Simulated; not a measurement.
# Cs2PdC2, HSE06: a self-consistent calculation at fixed positions

Program: an electronic-structure code (development build), plane waves with its own PAW datasets. The cell is strained, with displaced atoms. It was generated, and needn't be a real material.

## Input

Lengths are in Å, energies in eV and positions fractional. Keys for the starting density, mixing and convergence are left out.

```yaml
crystal:
  lattice:
    - [2.819518, 4.871786, 0.00063]
    - [-2.858386, 4.894226, 0.0478]
    - [-0.044436, 0.02634, 5.407294]
  atoms:
    - { symbol: Cs, position: [0.321677, 0.337593, 0.268016] }
    - { symbol: Cs, position: [0.679257, 0.662044, 0.726518] }
    - { symbol: Pd, position: [0.996074, 0.008022, 0.006365], spin: 1.0 }
    - { symbol: C, position: [0.997133, 0.994913, 0.374048] }
    - { symbol: C, position: [0.000865, 0.006718, 0.618051] }
kpoints:
  mp_grid: { grid: [2, 2, 2], shift: [0, 0, 0] }
magnetization:
  spin_polarized: true
scf:
  occupations: { method: fermi_dirac }
hamiltonian:
  pseudopotentials: { kind: paw }
  xc: hse06
basis:
  ecutwfc: 420
```

## Result

The hybrid ran on the mesh above. Its free energy and density were then corrected to a 4×4×4 mesh, by adding the change that a PBE run showed between the two meshes.

- Free energy: -18828.4751 eV per cell, -3765.6950 eV per atom (its zero depends on the PAW datasets)
- Valence electrons: 44
- k-points at the start of the run: 8
- Spin: collinear, with every site's spin moment under 0.01 μB

Electrons near each atom are the smooth valence density's integral over a sphere (radii in Å: Cs 1.40, Pd 1.40, C 1.06). The spheres may overlap, only waves up to 11 Å⁻¹ are summed, and the values aren't ionic charges.

| Atom | Electrons |
|---|---|
| Cs 1 | 6.70 |
| Cs 2 | 6.70 |
| Pd 3 | 17.53 |
| C 4 | 4.13 |
| C 5 | 4.07 |

Long-wave Fourier components of the smooth valence density, as its integral over the cell times exp(-iG·r), in electrons:

| h k l | d, Å | Re | Im |
|---|---|---|---|
| 0 0 1 | 5.407 | 9.11 | -0.78 |
| 0 1 0 | 4.925 | 16.1 | -0.81 |
| 1 0 0 | 4.891 | 17.1 | 0.43 |
| 1 1 0 | 4.883 | 15.9 | -0.38 |
| 0 1 1 | 3.676 | 2.86 | -1.40 |
| 1 0 -1 | 3.644 | 17.2 | 0.78 |
| 1 1 1 | 3.641 | 17.1 | -0.86 |
| 1 0 1 | 3.611 | 2.39 | -0.42 |
| 0 1 -1 | 3.607 | 16.7 | -0.14 |
| 1 1 -1 | 3.606 | 2.77 | 0.41 |
| 1 -1 0 | 2.839 | 20.6 | 0.86 |
| 1 2 0 | 2.833 | 20.5 | -0.87 |
| 2 1 0 | 2.814 | 20.3 | 0.00 |
| 0 0 2 | 2.703 | 6.38 | -1.04 |

This state isn't known to be the ground state.
